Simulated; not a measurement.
# Cd, r2SCAN: a self-consistent calculation at fixed positions

Program: an electronic-structure code (development build), plane waves with its own PAW datasets. The system is an isolated atom, molecule or cluster in a periodic box.

## Input

Lengths are in Å, energies in eV and positions fractional. Keys for the starting density, mixing and convergence are left out.

```yaml
crystal:
  lattice:
    - [11.442626, 0.0, 0.0]
    - [0.0, 9.593344, 0.0]
    - [0.0, 0.0, 10.518635]
  atoms:
    - { symbol: Cd, position: [0.666533, 0.308606, 0.167787] }
kpoints:
  mp_grid: { grid: [1, 1, 1], shift: [0.0, 0.0, 0.0] }
magnetization:
  spin_polarized: false
scf:
  occupations: { method: gaussian, width: 0.0116 }
  lower_state_search: "off"
hamiltonian:
  pseudopotentials: { kind: paw }
  xc: r2scan
basis:
  ecutwfc: 500
```

## Result

- Free energy: -8267.1121 eV per cell, -8267.1121 eV per atom (its zero depends on the PAW datasets)
- Energy extrapolated to zero smearing: -8267.1121 eV per cell
- Valence electrons: 20
- k-points at the start of the run: 1
- Spin: not polarised

Electrons near each atom are the smooth valence density's integral over a sphere (radii in Å: Cd 1.40). The spheres may overlap, only waves up to 11 Å⁻¹ are summed, and the values aren't ionic charges.

| Atom | Electrons |
|---|---|
| Cd 1 | 18.60 |

Long-wave Fourier components of the smooth valence density, as its integral over the cell times exp(-iG·r), in electrons:

| h k l | d, Å | Re | Im |
|---|---|---|---|
| 1 0 0 | 11.443 | -9.69 | 16.8 |
| 0 0 1 | 10.519 | 9.51 | -16.7 |
| 0 1 0 | 9.593 | -6.87 | -17.8 |
| 1 0 1 | 7.744 | 9.43 | 16.1 |
| 1 0 -1 | 7.744 | -18.7 | -0.15 |
| 1 1 0 | 7.351 | 18.3 | 2.88 |
| 1 -1 0 | 7.351 | -11.6 | -14.4 |
| 0 1 1 | 7.088 | -18.2 | -2.72 |
| 0 1 -1 | 7.088 | 11.7 | -14.2 |
| 1 1 1 | 6.026 | 11.1 | -14.0 |
| 1 1 -1 | 6.026 | 6.30 | 16.7 |
| 1 -1 1 | 6.026 | -17.6 | 2.88 |
| 1 -1 -1 | 6.026 | 6.56 | -16.6 |
| 2 0 0 | 5.721 | -8.81 | -15.3 |

This state isn't known to be the ground state.
